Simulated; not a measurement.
# LiPt, PBEsol: a self-consistent calculation at fixed positions

Program: an electronic-structure code (development build), plane waves with its own PAW datasets. The cell matches entry 1523302 of the Crystallography Open Database, at 1.034 times its volume per atom.

## Input

Lengths are in Å, energies in eV and positions fractional. Keys for the starting density, mixing and convergence are left out.

```yaml
crystal:
  lattice:
    - [2.75890872, 0.0, 0.0]
    - [-1.37945436, 2.38928776, 0.0]
    - [0.0, 0.0, 4.27388132]
  atoms:
    - { symbol: Li, position: [0.3333, 0.6667, 0.5] }
    - { symbol: Pt, position: [0.0, 0.0, 0.0] }
kpoints:
  mp_grid: { grid: [7, 7, 4], shift: [0.0, 0.0, 0.5] }
magnetization:
  spin_polarized: false
scf:
  occupations: { method: methfessel_paxton, width: 0.0117 }
  lower_state_search: "off"
hamiltonian:
  pseudopotentials: { kind: paw }
  xc: pbesol
basis:
  ecutwfc: 420
```

## Result

- Free energy: -12587.9011 eV per cell, -6293.9506 eV per atom (its zero depends on the PAW datasets)
- Energy extrapolated to zero smearing: -12587.9011 eV per cell
- Valence electrons: 21
- k-points at the start of the run: 32
- Spin: not polarised

Electrons near each atom are the smooth valence density's integral over a sphere (radii in Å: Li 1.40, Pt 1.40). The spheres may overlap, only waves up to 11 Å⁻¹ are summed, and the values aren't ionic charges.

| Atom | Electrons |
|---|---|
| Li 1 | 3.05 |
| Pt 2 | 17.00 |

Long-wave Fourier components of the smooth valence density, as its integral over the cell times exp(-iG·r), in electrons:

| h k l | d, Å | Re | Im |
|---|---|---|---|
| 0 0 1 | 4.274 | 11.6 | 0.00 |
| 0 1 0 | 2.389 | 7.54 | 1.44 |
| 1 0 0 | 2.389 | 7.54 | -1.44 |
| 1 -1 0 | 2.389 | 7.54 | 1.44 |
| 0 0 2 | 2.137 | 8.40 | 0.00 |
| 1 0 1 | 2.086 | 7.58 | 1.32 |
| 1 0 -1 | 2.086 | 7.58 | 1.32 |
| 0 1 1 | 2.086 | 7.58 | -1.32 |
| 0 1 -1 | 2.086 | 7.58 | -1.32 |
| 1 -1 1 | 2.086 | 7.58 | -1.32 |
| 1 -1 -1 | 2.086 | 7.58 | -1.32 |
| 1 0 2 | 1.593 | 3.25 | -1.12 |
| 1 0 -2 | 1.593 | 3.25 | -1.12 |
| 0 1 2 | 1.593 | 3.25 | 1.12 |

This state isn't known to be the ground state.
